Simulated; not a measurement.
# InSiTe3, a composed functional: a self-consistent calculation at fixed positions

Program: an electronic-structure code (development build), plane waves with its own PAW datasets. The cell is strained, with displaced atoms. It was generated, and needn't be a real material.

## Input

Lengths are in Å, energies in eV and positions fractional. Keys for the starting density, mixing and convergence are left out.

```yaml
crystal:
  lattice:
    - [3.564658, 5.946393, -0.022622]
    - [-3.534716, 5.929106, 0.036649]
    - [-0.059768, 0.008166, 7.172802]
  atoms:
    - { symbol: In, position: [0.310776, 0.346302, 0.52418] }
    - { symbol: Si, position: [0.010849, 4.9e-05, 0.311569] }
    - { symbol: Te, position: [0.982144, 0.665316, 0.212032] }
    - { symbol: Te, position: [0.295948, 0.019281, 0.233515] }
    - { symbol: Te, position: [0.705659, 0.320462, 0.270302] }
kpoints:
  mp_grid: { grid: [3, 3, 3], shift: [0.0, 0.0, 0.0] }
magnetization:
  spin_polarized: false
scf:
  occupations: { method: gaussian, width: 0.2307 }
  lower_state_search: "off"
hamiltonian:
  pseudopotentials: { kind: paw }
  xc:
    exchange: { pbe: { weight: 1.0, kappa: 0.494, mu: 0.2766 } }
    correlation: { pbe: { weight: 1.0, beta: 0.0545 } }
basis:
  ecutwfc: 420
```

## Result

- Free energy: -27333.1165 eV per cell, -5466.6233 eV per atom (its zero depends on the PAW datasets)
- Energy extrapolated to zero smearing: -27333.0531 eV per cell
- Valence electrons: 65
- k-points at the start of the run: 14
- Spin: not polarised

Electrons near each atom are the smooth valence density's integral over a sphere (radii in Å: In 1.40, Si 1.40, Te 1.40). The spheres may overlap, only waves up to 11 Å⁻¹ are summed, and the values aren't ionic charges.

| Atom | Electrons |
|---|---|
| In 1 | 11.28 |
| Si 2 | 3.94 |
| Te 3 | 14.04 |
| Te 4 | 14.33 |
| Te 5 | 14.21 |

Long-wave Fourier components of the smooth valence density, as the integral over the cell of the density times exp(-iG·r), in electrons:

| h k l | d, Å | Re | Im |
|---|---|---|---|
| 0 0 1 | 7.172 | -9.48 | -43.6 |
| 1 0 0 | 6.106 | 4.71 | -8.82 |
| 0 1 0 | 6.080 | -2.67 | -11.3 |
| 1 1 0 | 5.938 | -3.42 | 5.11 |
| 1 0 -1 | 4.680 | 3.26 | 14.6 |
| 0 1 1 | 4.673 | 4.33 | 8.07 |
| 1 0 1 | 4.620 | 8.45 | -1.08 |
| 0 1 -1 | 4.603 | 6.25 | 15.8 |
| 1 1 1 | 4.579 | -4.28 | -9.54 |
| 1 1 -1 | 4.568 | 5.94 | -3.71 |
| 0 0 2 | 3.586 | -23.5 | -5.79 |
| 1 -1 0 | 3.549 | -4.29 | -25.6 |
| 2 1 0 | 3.465 | -6.76 | 26.4 |
| 1 2 0 | 3.450 | -5.43 | -27.8 |

This state isn't known to be the ground state.
